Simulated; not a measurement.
# Hg2Ag2V2O8, a composed functional: a self-consistent calculation at fixed positions

Program: an electronic-structure code (development build), plane waves with its own PAW datasets. The cell matches entry 4308659 of the Crystallography Open Database, at 1.046 times its volume per atom.

## Input

Lengths are in Å, energies in eV and positions fractional. Keys for the starting density, mixing and convergence are left out.

```yaml
crystal:
  lattice:
    - [5.04506558, 2.82838739, 0.0]
    - [5.04506558, -2.82838739, 0.0]
    - [0.57477217, 0.0, -7.20515573]
  atoms:
    - { symbol: Hg, position: [0.0005, 0.9995, 0.5] }
    - { symbol: Hg, position: [0.9999, 0.0001, 0.0] }
    - { symbol: Ag, position: [0.63863, 0.63943, 0.24478] }
    - { symbol: Ag, position: [0.36057, 0.36137, 0.75522] }
    - { symbol: V, position: [0.68256, 0.68936, 0.7516] }
    - { symbol: V, position: [0.31064, 0.31744, 0.2484] }
    - { symbol: O, position: [0.341, 0.941, 0.7685] }
    - { symbol: O, position: [0.059, 0.659, 0.2315] }
    - { symbol: O, position: [0.9223, 0.8127, 0.738] }
    - { symbol: O, position: [0.1873, 0.0777, 0.262] }
    - { symbol: O, position: [0.4965, 0.2545, 0.4481] }
    - { symbol: O, position: [0.7455, 0.5035, 0.5519] }
    - { symbol: O, position: [0.7728, 0.4668, 0.949] }
    - { symbol: O, position: [0.5332, 0.2272, 0.051] }
kpoints:
  mp_grid: { grid: [4, 4, 3], shift: [0.5, 0.5, 0.0] }
magnetization:
  spin_polarized: false
scf:
  occupations: { method: fermi_dirac }
  lower_state_search: "off"
hamiltonian:
  pseudopotentials: { kind: paw }
  xc: { exchange: pbe, correlation: pbe }
basis:
  ecutwfc: 420
```

## Result

- Free energy: -53169.6383 eV per cell, -3797.8313 eV per atom (its zero depends on the PAW datasets)
- Energy extrapolated to zero smearing: -53169.6373 eV per cell
- Valence electrons: 152
- k-points at the start of the run: 16
- Spin: not polarised

Electrons near each atom are the smooth valence density's integral over a sphere (radii in Å: Hg 1.40, Ag 1.40, V 1.40, O 0.95). The spheres may overlap, only waves up to 11 Å⁻¹ are summed, and the values aren't ionic charges.

| Atom | Electrons |
|---|---|
| Hg 1 | 18.50 |
| Hg 2 | 18.39 |
| Ag 3 | 17.85 |
| Ag 4 | 17.85 |
| V 5 | 13.98 |
| V 6 | 13.98 |
| O 7 | 5.63 |
| O 8 | 5.63 |
| O 9 | 5.63 |
| O 10 | 5.63 |
| O 11 | 5.60 |
| O 12 | 5.60 |
| O 13 | 5.62 |
| O 14 | 5.62 |

Long-wave Fourier components of the smooth valence density, as the integral over the cell of the density times exp(-iG·r), in electrons:

| h k l | d, Å | Re | Im |
|---|---|---|---|
| 0 0 1 | 7.205 | 1.85 | 0.00 |
| 1 1 0 | 5.029 | 10.2 | 0.00 |
| 0 1 0 | 4.931 | 2.75 | -2.53 |
| 1 0 0 | 4.931 | 2.75 | 2.53 |
| 1 1 1 | 4.287 | -9.12 | 0.00 |
| 0 1 1 | 4.145 | -2.61 | 1.27 |
| 1 0 1 | 4.145 | -2.61 | -1.27 |
| 0 1 -1 | 3.997 | 2.54 | -2.44 |
| 1 0 -1 | 3.997 | 2.54 | 2.44 |
| 1 1 -1 | 3.978 | 9.03 | 0.00 |
| 0 0 2 | 3.603 | -21.8 | 0.00 |
| 1 1 2 | 3.046 | 46.1 | 0.00 |
| 0 1 2 | 2.964 | 36.4 | -13.5 |
| 1 0 2 | 2.964 | 36.4 | 13.5 |

This state isn't known to be the ground state.
